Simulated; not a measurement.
# SnRhK2Se4, r2SCAN: a self-consistent calculation at fixed positions

Program: an electronic-structure code (development build), plane waves with its own PAW datasets. The cell is a known structure type with other elements put in, then strained and with its atoms displaced. It was generated, and needn't be a real material.

## Input

Lengths are in Å, energies in eV and positions fractional. Keys for the starting density, mixing and convergence are left out.

```yaml
crystal:
  lattice:
    - [-4.225774, 4.021556, 3.462773]
    - [3.999781, -4.041566, 3.223641]
    - [3.985934, 3.801725, -3.486003]
  atoms:
    - { symbol: Sn, position: [0.484139, 0.502323, 0.983527] }
    - { symbol: Rh, position: [0.971082, 0.993708, 0.901967] }
    - { symbol: K, position: [0.523037, 0.025518, 0.571847] }
    - { symbol: K, position: [0.947929, 0.448517, 0.438906] }
    - { symbol: Se, position: [0.552221, 0.533462, 0.65923] }
    - { symbol: Se, position: [0.472067, 0.174113, 0.018028] }
    - { symbol: Se, position: [0.906604, 0.944639, 0.392187] }
    - { symbol: Se, position: [0.087094, 0.434273, 0.981291] }
kpoints:
  mp_grid: { grid: [4, 4, 4], shift: [0.0, 0.0, 0.5] }
magnetization:
  spin_polarized: false
scf:
  occupations: { method: fermi_dirac, width: 0.0407 }
  lower_state_search: "off"
hamiltonian:
  pseudopotentials: { kind: paw }
  xc: r2scan
basis:
  ecutwfc: 500
```

## Result

- Free energy: -37454.0742 eV per cell, -4681.7593 eV per atom (its zero depends on the PAW datasets)
- Energy extrapolated to zero smearing: -37454.0661 eV per cell
- Valence electrons: 113
- k-points at the start of the run: 32
- Spin: not polarised

Electrons near each atom are the smooth valence density's integral over a sphere (radii in Å: Sn 1.40, Rh 1.40, K 1.40, Se 1.40). The spheres may overlap, only waves up to 11 Å⁻¹ are summed, and the values aren't ionic charges.

| Atom | Electrons |
|---|---|
| Sn 1 | 12.72 |
| Rh 2 | 16.04 |
| K 3 | 7.90 |
| K 4 | 7.91 |
| Se 5 | 15.23 |
| Se 6 | 15.40 |
| Se 7 | 14.96 |
| Se 8 | 15.15 |

Long-wave Fourier components of the smooth valence density, as its integral over the cell times exp(-iG·r), in electrons:

| h k l | d, Å | Re | Im |
|---|---|---|---|
| 1 -1 0 | 5.754 | 27.2 | 3.06 |
| 0 0 1 | 5.413 | 19.4 | 13.0 |
| 1 0 -1 | 5.292 | -3.93 | -6.13 |
| 0 1 -1 | 5.098 | -7.73 | -10.2 |
| 1 0 0 | 5.053 | -0.62 | 7.28 |
| 0 1 0 | 4.955 | -3.29 | -12.8 |
| 1 -1 -1 | 3.981 | 4.62 | -11.0 |
| 1 -1 1 | 3.906 | 3.37 | 9.68 |
| 1 1 -1 | 3.338 | -10.8 | 0.80 |
| 2 -1 -1 | 3.273 | 1.85 | 21.3 |
| 2 -1 0 | 3.194 | 0.68 | 35.3 |
| 1 0 -2 | 3.155 | 4.91 | -46.0 |
| 1 -2 1 | 3.136 | 8.10 | -30.7 |
| 1 -2 0 | 3.120 | 12.7 | -23.6 |

This state isn't known to be the ground state.
